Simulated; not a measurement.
# Ga2Se4Tl2, HSE06: a self-consistent calculation at fixed positions

Program: an electronic-structure code (development build), plane waves with its own PAW datasets. The cell is a known structure type with other elements put in, at an estimated volume, with no exact symmetry. It was generated, and needn't be a real material.

## Input

Lengths are in Å, energies in eV and positions fractional. Keys for the starting density, mixing and convergence are left out.

```yaml
crystal:
  lattice:
    - [0.10350968, -0.03943178, 6.68568318]
    - [4.24363288, -4.1187967, 3.43059412]
    - [4.01071727, 3.98939077, -3.30350369]
  atoms:
    - { symbol: Ga, position: [0.762552, 0.494124, 0.507892] }
    - { symbol: Ga, position: [0.25624, 0.498831, 0.501479] }
    - { symbol: Se, position: [0.680623, 0.49561, 0.845233] }
    - { symbol: Se, position: [0.172378, 0.155193, 0.502586] }
    - { symbol: Se, position: [0.319119, 0.507314, 0.157711] }
    - { symbol: Se, position: [0.828951, 0.835845, 0.499958] }
    - { symbol: Tl, position: [0.238654, 0.009553, 0.992631] }
    - { symbol: Tl, position: [0.75856, 0.995787, 0.998159] }
kpoints:
  mp_grid: { grid: [2, 2, 2], shift: [0, 0, 0] }
magnetization:
  spin_polarized: false
scf:
  occupations: { method: gaussian, width: 0.0379 }
hamiltonian:
  pseudopotentials: { kind: paw }
  xc: hse06
basis:
  ecutwfc: 420
```

## Result

The hybrid ran on the mesh above. Its free energy and density were then corrected to a 4×3×3 mesh, by adding the change that a PBE run showed between the two meshes.

- Free energy: -52348.6979 eV per cell, -6543.5872 eV per atom (its zero depends on the PAW datasets)
- Valence electrons: 116
- k-points at the start of the run: 8
- Spin: not polarised

Electrons near each atom are the smooth valence density's integral over a sphere (radii in Å: Ga 1.40, Se 1.40, Tl 1.40). The spheres may overlap, only waves up to 11 Å⁻¹ are summed, and the values aren't ionic charges.

| Atom | Electrons |
|---|---|
| Ga 1 | 11.80 |
| Ga 2 | 11.78 |
| Se 3 | 14.96 |
| Se 4 | 14.94 |
| Se 5 | 14.94 |
| Se 6 | 14.95 |
| Tl 7 | 11.12 |
| Tl 8 | 11.11 |

Long-wave Fourier components of the smooth valence density, as its integral over the cell times exp(-iG·r), in electrons:

| h k l | d, Å | Re | Im |
|---|---|---|---|
| 0 1 0 | 5.859 | -14.8 | -0.17 |
| 0 0 1 | 5.678 | -14.3 | 1.35 |
| 1 1 0 | 5.272 | -0.68 | -0.43 |
| 1 1 -1 | 5.174 | -0.47 | 0.43 |
| 1 0 0 | 5.118 | 3.11 | -0.08 |
| 1 0 -1 | 5.117 | 2.03 | 0.07 |
| 0 1 1 | 4.124 | 11.6 | 0.04 |
| 0 1 -1 | 4.033 | 9.47 | -0.27 |
| 2 1 -1 | 3.341 | 12.4 | 2.39 |
| 1 2 0 | 3.296 | -34.8 | -0.99 |
| 1 2 -1 | 3.249 | 33.2 | 1.33 |
| 1 1 1 | 3.217 | 34.9 | -0.23 |
| 1 -1 -1 | 3.206 | -33.6 | 0.29 |
| 1 -1 0 | 3.184 | 32.2 | -0.55 |

This state isn't known to be the ground state.
